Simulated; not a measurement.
# W2Zn2, r2SCAN: a self-consistent calculation at fixed positions

Program: an electronic-structure code (development build), plane waves with its own PAW datasets. The cell is a known structure type with other elements put in, then strained and with its atoms displaced. It was generated, and needn't be a real material.

## Input

Lengths are in Å, energies in eV and positions fractional. Keys for the starting density, mixing and convergence are left out.

```yaml
crystal:
  lattice:
    - [4.581466, 0.001892, 0.000477]
    - [0.002288, 5.547545, -0.00206]
    - [0.028245, -0.00178, 4.818356]
  atoms:
    - { symbol: W, position: [0.975711, 0.189135, 0.242958] }
    - { symbol: W, position: [0.990684, 0.80454, 0.735635] }
    - { symbol: Zn, position: [0.49402, 0.657454, 0.24669] }
    - { symbol: Zn, position: [0.485889, 0.323342, 0.750283] }
kpoints:
  mp_grid: { grid: [4, 3, 4], shift: [0.5, 0.5, 0.0] }
magnetization:
  spin_polarized: false
scf:
  occupations: { method: fermi_dirac }
  lower_state_search: "off"
hamiltonian:
  pseudopotentials: { kind: paw }
  xc: r2scan
basis:
  ecutwfc: 500
```

## Result

- Free energy: -27433.4309 eV per cell, -6858.3577 eV per atom (its zero depends on the PAW datasets)
- Energy extrapolated to zero smearing: -27433.3466 eV per cell
- Valence electrons: 52
- k-points at the start of the run: 24
- Spin: not polarised

Electrons near each atom are the smooth valence density's integral over a sphere (radii in Å: W 1.40, Zn 1.40). The spheres may overlap, only waves up to 11 Å⁻¹ are summed, and the values aren't ionic charges.

| Atom | Electrons |
|---|---|
| W 1 | 11.67 |
| W 2 | 11.66 |
| Zn 3 | 10.78 |
| Zn 4 | 10.77 |

Long-wave Fourier components of the smooth valence density, as its integral over the cell times exp(-iG·r), in electrons:

| h k l | d, Å | Re | Im |
|---|---|---|---|
| 0 1 0 | 5.548 | -2.41 | -0.48 |
| 0 0 1 | 4.818 | -0.27 | -0.03 |
| 1 0 0 | 4.581 | 0.35 | 0.91 |
| 0 1 -1 | 3.639 | -0.12 | -1.60 |
| 0 1 1 | 3.636 | -0.34 | -0.31 |
| 1 1 0 | 3.534 | 15.4 | 1.92 |
| 1 -1 0 | 3.531 | 14.9 | 0.49 |
| 1 0 1 | 3.330 | 0.62 | 0.08 |
| 1 0 -1 | 3.310 | -1.77 | -0.07 |
| 1 1 1 | 2.855 | -26.4 | -4.27 |
| 1 -1 1 | 2.855 | 26.5 | 2.11 |
| 1 1 -1 | 2.844 | 26.4 | 2.35 |
| 1 -1 -1 | 2.841 | -26.6 | -0.15 |
| 0 2 0 | 2.774 | -17.6 | -1.35 |

This state isn't known to be the ground state.
